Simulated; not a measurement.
# Cr2Ni2O8Li2, PBE +U: a self-consistent calculation at fixed positions

Program: an electronic-structure code (development build), plane waves with its own PAW datasets. The cell is a known structure type with other elements put in, at an estimated volume. It was generated, and needn't be a real material.

## Input

Lengths are in Å, energies in eV and positions fractional. Keys for the starting density, mixing and convergence are left out.

```yaml
crystal:
  lattice:
    - [2.70456261, 4.13846237, 0.0]
    - [2.70456261, -4.13846237, 0.0]
    - [0.0, 0.0, -5.99517879]
  atoms:
    - { symbol: Cr, position: [0.851, 0.149, 0.75], spin: 3.0 }
    - { symbol: Cr, position: [0.149, 0.851, 0.25], spin: 3.0 }
    - { symbol: Ni, position: [0.5, 0.5, 0.0], spin: -2.0 }
    - { symbol: Ni, position: [0.5, 0.5, 0.5], spin: -2.0 }
    - { symbol: O, position: [0.7335, 0.7717, 0.75], spin: 0.0 }
    - { symbol: O, position: [0.2665, 0.2283, 0.25], spin: 0.0 }
    - { symbol: O, position: [0.7717, 0.7335, 0.25], spin: 0.0 }
    - { symbol: O, position: [0.2283, 0.2665, 0.75], spin: 0.0 }
    - { symbol: O, position: [0.2584, 0.7416, 0.4686], spin: 0.0 }
    - { symbol: O, position: [0.7416, 0.2584, 0.9686], spin: 0.0 }
    - { symbol: O, position: [0.7416, 0.2584, 0.5314], spin: 0.0 }
    - { symbol: O, position: [0.2584, 0.7416, 0.0314], spin: 0.0 }
    - { symbol: Li, position: [0.1641, 0.8359, 0.75], spin: 0.0 }
    - { symbol: Li, position: [0.8359, 0.1641, 0.25], spin: 0.0 }
kpoints:
  mp_grid: { grid: [4, 4, 3], shift: [0.5, 0.5, 0.0] }
magnetization:
  spin_polarized: true
scf:
  occupations: { method: fermi_dirac, width: 0.0116 }
hamiltonian:
  pseudopotentials: { kind: paw }
  xc: pbe
  hubbard:
    projectors: all-electron-ortho-atomic
    sites:
      - { species: Cr, l: d, u_eff: 4.92 }
      - { species: Ni, l: d, u_eff: 1.46 }
basis:
  ecutwfc: 420
```

## Result

- Free energy: -23373.7011 eV per cell, -1669.5501 eV per atom (its zero depends on the PAW datasets)
- Energy extrapolated to zero smearing: -23373.7011 eV per cell
- Valence electrons: 118
- k-points at the start of the run: 12
- Spin: collinear
- Total spin moment of the cell: about -2.0 μB

Electrons near each atom are the smooth valence density's integral over a sphere (radii in Å: Cr 1.40, Ni 1.38, O 0.95, Li 1.40). The spheres may overlap, only waves up to 11 Å⁻¹ are summed, and the values aren't ionic charges. The spin moments are the program's own, from other spheres that don't overlap.

| Atom | Electrons | Spin moment, μB |
|---|---|---|
| Cr 1 | 16.89 | 0.67 |
| Cr 2 | 16.89 | 0.67 |
| Ni 3 | 17.84 | -1.53 |
| Ni 4 | 17.84 | -1.53 |
| O 5 | 5.78 | -0.07 |
| O 6 | 5.78 | -0.07 |
| O 7 | 5.78 | -0.07 |
| O 8 | 5.78 | -0.07 |
| O 9 | 5.85 | -0.08 |
| O 10 | 5.85 | -0.08 |
| O 11 | 5.85 | -0.08 |
| O 12 | 5.85 | -0.08 |
| Li 13 | 3.90 | 0.00 |
| Li 14 | 3.90 | 0.00 |

Long-wave Fourier components of the smooth valence density, as its integral over the cell times exp(-iG·r), in electrons:

| h k l | d, Å | Re | Im |
|---|---|---|---|
| 0 1 0 | 4.528 | -16.1 | 0.00 |
| 1 0 0 | 4.528 | -16.1 | 0.00 |
| 1 -1 0 | 4.138 | 21.4 | 0.00 |
| 0 1 1 | 3.613 | 16.8 | 0.00 |
| 0 1 -1 | 3.613 | -16.8 | 0.00 |
| 1 0 1 | 3.613 | -16.8 | 0.00 |
| 1 0 -1 | 3.613 | 16.8 | 0.00 |
| 1 -1 1 | 3.406 | -19.5 | 0.00 |
| 1 -1 -1 | 3.406 | 19.5 | 0.00 |
| 0 0 2 | 2.998 | 3.35 | 0.00 |
| 1 1 0 | 2.705 | 46.3 | 0.00 |
| 0 1 2 | 2.499 | -36.9 | 0.00 |
| 0 1 -2 | 2.499 | -36.9 | 0.00 |
| 1 0 2 | 2.499 | -36.9 | 0.00 |

This state isn't known to be the ground state.
